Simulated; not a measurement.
# Cl6F2, r2SCAN: a self-consistent calculation at fixed positions

Program: an electronic-structure code (development build), plane waves with its own PAW datasets. The cell is a crystal's, with a point defect. It was generated, and needn't be a real material.

## Input

Lengths are in Å, energies in eV and positions fractional. Keys for the starting density, mixing and convergence are left out.

```yaml
crystal:
  lattice:
    - [3.0045, 5.235701, -0.020208]
    - [-3.04199, 5.257346, -0.013411]
    - [0.005759, -3.516923, 6.059656]
  atoms:
    - { symbol: Cl, position: [0.187771, 0.226178, 0.586648] }
    - { symbol: F, position: [0.807274, 0.81519, 0.423554] }
    - { symbol: Cl, position: [0.431039, 0.060463, 0.251376] }
    - { symbol: F, position: [0.742604, 0.442834, 0.23174] }
    - { symbol: Cl, position: [0.082184, 0.727171, 0.211319] }
    - { symbol: Cl, position: [0.553186, 0.944187, 0.762976] }
    - { symbol: Cl, position: [0.262018, 0.560522, 0.760144] }
    - { symbol: Cl, position: [0.954602, 0.234264, 0.757659] }
kpoints:
  mp_grid: { grid: [4, 4, 3], shift: [0.5, 0.0, 0.0] }
magnetization:
  spin_polarized: false
scf:
  occupations: { method: fermi_dirac, width: 0.0172 }
  lower_state_search: "off"
hamiltonian:
  pseudopotentials: { kind: paw }
  xc: r2scan
total_charge: -1
basis:
  ecutwfc: 500
```

## Result

- Free energy: -8108.9361 eV per cell, -1013.6170 eV per atom (its zero depends on the PAW datasets)
- Energy extrapolated to zero smearing: -8108.9276 eV per cell
- Valence electrons: 57
- k-points at the start of the run: 24
- Spin: not polarised

Electrons near each atom are the smooth valence density's integral over a sphere (radii in Å: Cl 1.28, F 0.96). The spheres may overlap, only waves up to 11 Å⁻¹ are summed, and the values aren't ionic charges.

| Atom | Electrons |
|---|---|
| Cl 1 | 6.24 |
| F 2 | 6.51 |
| Cl 3 | 5.95 |
| F 4 | 6.53 |
| Cl 5 | 6.00 |
| Cl 6 | 6.12 |
| Cl 7 | 6.18 |
| Cl 8 | 6.11 |

Long-wave Fourier components of the smooth valence density, as its integral over the cell times exp(-iG·r), in electrons:

| h k l | d, Å | Re | Im |
|---|---|---|---|
| 0 0 1 | 6.048 | -7.40 | -1.13 |
| 1 1 -1 | 5.048 | 6.04 | -0.67 |
| 0 1 0 | 5.046 | 2.05 | 0.36 |
| 1 0 0 | 5.012 | 3.38 | 0.91 |
| 0 1 -1 | 4.550 | -11.0 | -1.94 |
| 1 0 -1 | 4.536 | -11.3 | -1.56 |
| 1 1 0 | 4.529 | -10.3 | 0.28 |
| 1 1 -2 | 3.442 | 1.79 | 5.91 |
| 0 1 1 | 3.432 | 2.67 | 1.32 |
| 1 0 1 | 3.416 | 5.63 | -1.63 |
| 1 2 -1 | 3.037 | -4.33 | -2.70 |
| 0 0 2 | 3.024 | -17.5 | -0.12 |
| 1 -1 0 | 3.023 | -1.97 | -0.68 |
| 2 1 -1 | 3.018 | -1.23 | 2.11 |

This state isn't known to be the ground state.
